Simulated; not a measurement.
# PdSe2, HSE06: a self-consistent calculation at fixed positions

Program: an electronic-structure code (development build), plane waves with its own PAW datasets. The cell is a known structure type with other elements put in, at an estimated volume. It was generated, and needn't be a real material.

## Input

Lengths are in Å, energies in eV and positions fractional. Keys for the starting density, mixing and convergence are left out.

```yaml
crystal:
  lattice:
    - [3.748385, 0.0, 0.0]
    - [-1.874192, 3.246197, 0.0]
    - [0.0, 0.0, 5.319945]
  atoms:
    - { symbol: Pd, position: [0.0, 0.0, 0.0] }
    - { symbol: Se, position: [0.33333, 0.66667, 0.2492] }
    - { symbol: Se, position: [0.66667, 0.33333, 0.7508] }
kpoints:
  mp_grid: { grid: [4, 4, 2], shift: [0, 0, 0] }
magnetization:
  spin_polarized: false
scf:
  occupations: { method: fermi_dirac }
hamiltonian:
  pseudopotentials: { kind: paw }
  xc: hse06
basis:
  ecutwfc: 420
```

## Result

The hybrid ran on the mesh above. Its free energy and density were then corrected to a 6×6×4 mesh, by adding the change that a PBE run showed between the two meshes.

- Free energy: -17917.1079 eV per cell, -5972.3693 eV per atom (its zero depends on the PAW datasets)
- Valence electrons: 50
- k-points at the start of the run: 8
- Spin: not polarised

Electrons near each atom are the smooth valence density's integral over a sphere (radii in Å: Pd 1.40, Se 1.40). The spheres may overlap, only waves up to 11 Å⁻¹ are summed, and the values aren't ionic charges.

| Atom | Electrons |
|---|---|
| Pd 1 | 17.41 |
| Se 2 | 14.91 |
| Se 3 | 14.91 |

Long-wave Fourier components of the smooth valence density, as the integral over the cell of the density times exp(-iG·r), in electrons:

| h k l | d, Å | Re | Im |
|---|---|---|---|
| 0 0 1 | 5.320 | 15.6 | 0.00 |
| 0 1 0 | 3.246 | 0.95 | 0.00 |
| 1 0 0 | 3.246 | 0.95 | 0.00 |
| 1 -1 0 | 3.246 | 0.95 | 0.00 |
| 0 1 1 | 2.771 | 28.5 | 0.00 |
| 0 1 -1 | 2.771 | -6.98 | 0.00 |
| 1 0 1 | 2.771 | -6.98 | 0.00 |
| 1 0 -1 | 2.771 | 28.5 | 0.00 |
| 1 -1 1 | 2.771 | 28.5 | 0.00 |
| 1 -1 -1 | 2.771 | -6.98 | 0.00 |
| 0 0 2 | 2.660 | -9.46 | 0.00 |
| 0 1 2 | 2.058 | 15.7 | 0.00 |
| 0 1 -2 | 2.058 | 15.5 | 0.00 |
| 1 0 2 | 2.058 | 15.5 | 0.00 |

This state isn't known to be the ground state.
